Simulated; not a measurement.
# Mg2Mn4O8, PBEsol: a self-consistent calculation at fixed positions

Program: an electronic-structure code (development build), plane waves with its own PAW datasets. The cell is strained, with displaced atoms. It was generated, and needn't be a real material.

## Input

Lengths are in Å, energies in eV and positions fractional. Keys for the starting density, mixing and convergence are left out.

```yaml
crystal:
  lattice:
    - [-0.046959, 5.866703, -0.177644]
    - [5.823073, -0.046959, 0.125615]
    - [2.78624, 3.053861, -4.761811]
  atoms:
    - { symbol: Mg, position: [0.006334, 0.027411, 0.969783] }
    - { symbol: Mg, position: [0.729983, 0.250289, 0.518951] }
    - { symbol: Mn, position: [0.920419, 0.619913, 0.744776] }
    - { symbol: Mn, position: [0.36341, 0.618523, 0.260354] }
    - { symbol: Mn, position: [0.346804, 0.581048, 0.793001] }
    - { symbol: Mn, position: [0.399266, 0.09272, 0.263882] }
    - { symbol: O, position: [0.626756, 0.374767, 0.250969] }
    - { symbol: O, position: [0.139211, 0.391266, 0.722838] }
    - { symbol: O, position: [0.133179, 0.34843, 0.287613] }
    - { symbol: O, position: [0.105361, 0.859278, 0.748583] }
    - { symbol: O, position: [0.13179, 0.897751, 0.21793] }
    - { symbol: O, position: [0.613927, 0.361554, 0.751454] }
    - { symbol: O, position: [0.628243, 0.881148, 0.253173] }
    - { symbol: O, position: [0.62426, 0.848131, 0.762655] }
kpoints:
  mp_grid: { grid: [4, 4, 4], shift: [0.0, 0.0, 0.5] }
magnetization:
  spin_polarized: false
scf:
  occupations: { method: fermi_dirac }
  lower_state_search: "off"
hamiltonian:
  pseudopotentials: { kind: paw }
  xc: pbesol
basis:
  ecutwfc: 420
```

## Result

- Free energy: -23782.7274 eV per cell, -1698.7662 eV per atom (its zero depends on the PAW datasets)
- Energy extrapolated to zero smearing: -23782.3847 eV per cell
- Valence electrons: 128
- k-points at the start of the run: 32
- Spin: not polarised

Electrons near each atom are the smooth valence density's integral over a sphere (radii in Å: Mg 1.40, Mn 1.40, O 0.95). The spheres may overlap, only waves up to 11 Å⁻¹ are summed, and the values aren't ionic charges.

| Atom | Electrons |
|---|---|
| Mg 1 | 10.28 |
| Mg 2 | 10.45 |
| Mn 3 | 15.05 |
| Mn 4 | 14.54 |
| Mn 5 | 14.50 |
| Mn 6 | 14.72 |
| O 7 | 5.58 |
| O 8 | 5.72 |
| O 9 | 5.59 |
| O 10 | 5.68 |
| O 11 | 5.53 |
| O 12 | 5.65 |
| O 13 | 5.65 |
| O 14 | 5.53 |

Long-wave Fourier components of the smooth valence density, as its integral over the cell times exp(-iG·r), in electrons:

| h k l | d, Å | Re | Im |
|---|---|---|---|
| 1 0 1 | 5.119 | -6.74 | 15.1 |
| 0 1 0 | 5.051 | -10.7 | 6.45 |
| 0 1 1 | 4.864 | -6.39 | -11.2 |
| 1 0 0 | 4.851 | -7.73 | -13.7 |
| 0 0 1 | 4.726 | 0.11 | 2.30 |
| 1 -1 0 | 4.158 | -4.83 | 1.12 |
| 1 1 1 | 4.099 | -4.34 | -0.32 |
| 1 -1 1 | 3.241 | 15.5 | 4.44 |
| 1 1 2 | 3.116 | 13.8 | -5.75 |
| 1 1 0 | 3.078 | 13.3 | 7.92 |
| 1 -1 -1 | 3.014 | 14.0 | 1.06 |
| 2 0 1 | 2.929 | 14.8 | 5.71 |
| 0 2 1 | 2.909 | 14.2 | -4.45 |
| 1 0 2 | 2.847 | 23.9 | 17.0 |

This state isn't known to be the ground state.
